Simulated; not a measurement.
# LiBiF6, PBE: a self-consistent calculation at fixed positions

Program: an electronic-structure code (development build), plane waves with its own PAW datasets. The cell is strained, with displaced atoms. It was generated, and needn't be a real material.

## Input

Lengths are in Å, energies in eV and positions fractional. Keys for the starting density, mixing and convergence are left out.

```yaml
crystal:
  lattice:
    - [5.2763, 0.128608, -0.01102]
    - [-2.526772, 4.392038, -0.151374]
    - [-0.084171, -3.133944, 4.865934]
  atoms:
    - { symbol: Li, position: [0.493351, 0.007597, 0.507539] }
    - { symbol: Bi, position: [0.008411, 0.005312, 0.000249] }
    - { symbol: F, position: [0.397485, 0.213697, 0.236823] }
    - { symbol: F, position: [0.029761, 0.43279, 0.241777] }
    - { symbol: F, position: [0.811775, 0.850281, 0.24842] }
    - { symbol: F, position: [0.607896, 0.788202, 0.768772] }
    - { symbol: F, position: [0.969983, 0.586327, 0.770831] }
    - { symbol: F, position: [0.180355, 0.15255, 0.752846] }
kpoints:
  mp_grid: { grid: [4, 5, 4], shift: [0.0, 0.5, 0.5] }
magnetization:
  spin_polarized: false
scf:
  occupations: { method: fermi_dirac }
  lower_state_search: "off"
hamiltonian:
  pseudopotentials: { kind: paw }
  xc: pbe
basis:
  ecutwfc: 420
```

## Result

- Free energy: -17449.5898 eV per cell, -2181.1987 eV per atom (its zero depends on the PAW datasets)
- Energy extrapolated to zero smearing: -17449.5898 eV per cell
- Valence electrons: 60
- k-points at the start of the run: 40
- Spin: not polarised

Electrons near each atom are the smooth valence density's integral over a sphere (radii in Å: Li 1.40, Bi 1.40, F 0.96). The spheres may overlap, only waves up to 11 Å⁻¹ are summed, and the values aren't ionic charges.

| Atom | Electrons |
|---|---|
| Li 1 | 2.29 |
| Bi 2 | 14.25 |
| F 3 | 6.77 |
| F 4 | 6.78 |
| F 5 | 6.70 |
| F 6 | 6.76 |
| F 7 | 6.86 |
| F 8 | 6.72 |

Long-wave Fourier components of the smooth valence density, as the integral over the cell of the density times exp(-iG·r), in electrons:

| h k l | d, Å | Re | Im |
|---|---|---|---|
| 0 0 1 | 4.753 | 11.3 | -0.02 |
| 1 0 0 | 4.360 | 15.7 | -0.31 |
| 0 1 -1 | 4.329 | 15.3 | -0.23 |
| 1 -1 0 | 4.199 | 15.7 | -0.58 |
| 1 0 -1 | 3.954 | 10.3 | -0.47 |
| 1 -1 1 | 3.826 | 10.2 | 0.41 |
| 0 1 0 | 3.659 | 10.3 | 0.18 |
| 0 1 -2 | 2.880 | 12.5 | 0.05 |
| 1 0 1 | 2.776 | 10.3 | 0.09 |
| 1 -1 -1 | 2.735 | 9.42 | -0.62 |
| 1 1 -1 | 2.639 | -5.42 | -0.67 |
| 2 -1 0 | 2.636 | -5.12 | -0.30 |
| 1 -2 1 | 2.530 | -4.16 | -0.77 |
| 1 0 -2 | 2.470 | 0.07 | -1.23 |

This state isn't known to be the ground state.
